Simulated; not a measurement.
# HfCs2F6H2Br2, a composed functional: a self-consistent calculation at fixed positions

Program: an electronic-structure code (development build), plane waves with its own PAW datasets. The cell is a stack of two films. It was generated, and needn't be a real material.

## Input

Lengths are in Å, energies in eV and positions fractional. Keys for the starting density, mixing and convergence are left out.

```yaml
crystal:
  lattice:
    - [4.682042, -0.046919, -0.065472]
    - [0.315856, -6.918493, -0.129112]
    - [-0.141542, 0.185445, 10.273327]
  atoms:
    - { symbol: Hf, position: [0.804018, 0.970455, 0.144442] }
    - { symbol: Cs, position: [0.498546, 0.475955, 0.33929] }
    - { symbol: Cs, position: [0.103635, 0.966935, 0.541374] }
    - { symbol: F, position: [0.007815, 0.734001, 0.237322] }
    - { symbol: F, position: [0.009309, 0.209537, 0.24229] }
    - { symbol: F, position: [0.999983, 0.47104, 0.543327] }
    - { symbol: F, position: [0.603289, 0.213721, 0.04576] }
    - { symbol: F, position: [0.611257, 0.966532, 0.332911] }
    - { symbol: F, position: [0.615391, 0.740827, 0.049677] }
    - { symbol: H, position: [0.094459, 0.95872, 0.75753] }
    - { symbol: H, position: [0.265529, 0.576347, 0.863086] }
    - { symbol: Br, position: [0.937217, 0.901471, 0.868722] }
    - { symbol: Br, position: [0.440777, 0.396037, 0.860176] }
kpoints:
  mp_grid: { grid: [4, 3, 2], shift: [0.5, 0.0, 0.0] }
magnetization:
  spin_polarized: false
scf:
  occupations: { method: cold, width: 0.1241 }
  lower_state_search: "off"
hamiltonian:
  pseudopotentials: { kind: paw }
  xc: { exchange: { b88: 0.89, pbe: 0.11 }, correlation: pbesol }
basis:
  ecutwfc: 420
```

## Result

- Free energy: -37679.9798 eV per cell, -2898.4600 eV per atom (its zero depends on the PAW datasets)
- Energy extrapolated to zero smearing: -37679.9798 eV per cell
- Valence electrons: 102
- k-points at the start of the run: 12
- Spin: not polarised

Electrons near each atom are the smooth valence density's integral over a sphere (radii in Å: Hf 1.40, Cs 1.40, F 0.96, H 0.66, Br 1.40). The spheres may overlap, only waves up to 11 Å⁻¹ are summed, and the values aren't ionic charges.

| Atom | Electrons |
|---|---|
| Hf 1 | 23.79 |
| Cs 2 | 6.69 |
| Cs 3 | 6.68 |
| F 4 | 6.69 |
| F 5 | 6.67 |
| F 6 | 6.63 |
| F 7 | 6.67 |
| F 8 | 6.67 |
| F 9 | 6.67 |
| H 10 | 0.70 |
| H 11 | 0.68 |
| Br 12 | 6.19 |
| Br 13 | 6.20 |

Long-wave Fourier components of the smooth valence density, as its integral over the cell times exp(-iG·r), in electrons:

| h k l | d, Å | Re | Im |
|---|---|---|---|
| 0 0 1 | 10.265 | 16.3 | -34.8 |
| 0 1 0 | 6.912 | 24.4 | 5.42 |
| 0 1 -1 | 5.831 | 11.3 | 22.1 |
| 0 1 1 | 5.641 | 18.8 | -16.4 |
| 0 0 2 | 5.133 | -4.85 | -14.4 |
| 1 0 0 | 4.674 | 11.0 | 27.1 |
| 1 0 -1 | 4.296 | -31.5 | 23.6 |
| 1 0 1 | 4.213 | 12.8 | 16.4 |
| 0 1 -2 | 4.193 | -10.9 | 17.0 |
| 0 1 2 | 4.052 | -3.98 | -19.5 |
| 1 1 0 | 3.974 | 5.06 | 28.5 |
| 1 -1 0 | 3.777 | 15.6 | 17.3 |
| 1 1 -1 | 3.760 | -7.85 | 17.0 |
| 1 1 1 | 3.654 | 20.0 | 19.9 |

This state isn't known to be the ground state.
